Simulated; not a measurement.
# Bi2I6, r2SCAN: a self-consistent calculation at fixed positions

Program: an electronic-structure code (development build), plane waves with its own PAW datasets. The cell matches entry 8104287 of the Crystallography Open Database, at 1.000 times its volume per atom.

## Input

Lengths are in Å, energies in eV and positions fractional. Keys for the starting density, mixing and convergence are left out.

```yaml
crystal:
  lattice:
    - [3.75790985, 2.16962795, 6.90583433]
    - [-3.75790985, 2.16962795, 6.90583433]
    - [0.0, -4.3392559, 6.90583433]
  atoms:
    - { symbol: Bi, position: [0.1667, 0.1667, 0.1667] }
    - { symbol: Bi, position: [0.8333, 0.8333, 0.8333] }
    - { symbol: I, position: [0.422, 0.0785, 0.741] }
    - { symbol: I, position: [0.741, 0.422, 0.0785] }
    - { symbol: I, position: [0.0785, 0.741, 0.422] }
    - { symbol: I, position: [0.578, 0.9215, 0.259] }
    - { symbol: I, position: [0.259, 0.578, 0.9215] }
    - { symbol: I, position: [0.9215, 0.259, 0.578] }
kpoints:
  mp_grid: { grid: [3, 3, 3], shift: [0.5, 0.5, 0.5] }
magnetization:
  spin_polarized: false
scf:
  occupations: { method: fermi_dirac, width: 0.022 }
  lower_state_search: "off"
hamiltonian:
  pseudopotentials: { kind: paw }
  xc: r2scan
basis:
  ecutwfc: 500
```

## Result

- Free energy: -69994.4310 eV per cell, -8749.3039 eV per atom (its zero depends on the PAW datasets)
- Energy extrapolated to zero smearing: -69994.4310 eV per cell
- Valence electrons: 132
- k-points at the start of the run: 6
- Spin: not polarised

Electrons near each atom are the smooth valence density's integral over a sphere (radii in Å: Bi 1.40, I 1.40). The spheres may overlap, only waves up to 11 Å⁻¹ are summed, and the values aren't ionic charges.

| Atom | Electrons |
|---|---|
| Bi 1 | 12.58 |
| Bi 2 | 12.58 |
| I 3 | 15.07 |
| I 4 | 15.07 |
| I 5 | 15.07 |
| I 6 | 15.07 |
| I 7 | 15.07 |
| I 8 | 15.07 |

Long-wave Fourier components of the smooth valence density, as its integral over the cell times exp(-iG·r), in electrons:

| h k l | d, Å | Re | Im |
|---|---|---|---|
| 1 1 1 | 6.906 | -20.8 | 0.00 |
| 0 1 0 | 6.210 | 10.6 | 0.00 |
| 0 0 1 | 6.210 | 10.6 | 0.00 |
| 1 0 0 | 6.210 | 10.6 | 0.00 |
| 0 1 1 | 5.511 | -13.4 | 0.00 |
| 1 1 0 | 5.511 | -13.4 | 0.00 |
| 1 0 1 | 5.511 | -13.4 | 0.00 |
| 1 2 1 | 4.053 | -8.62 | 0.00 |
| 1 1 2 | 4.053 | -8.62 | 0.00 |
| 2 1 1 | 4.053 | -8.62 | 0.00 |
| 0 1 -1 | 3.758 | -16.7 | 0.00 |
| 1 -1 0 | 3.758 | -16.7 | 0.00 |
| 1 0 -1 | 3.758 | -16.7 | 0.00 |
| 1 2 2 | 3.495 | 10.1 | 0.00 |

This state isn't known to be the ground state.
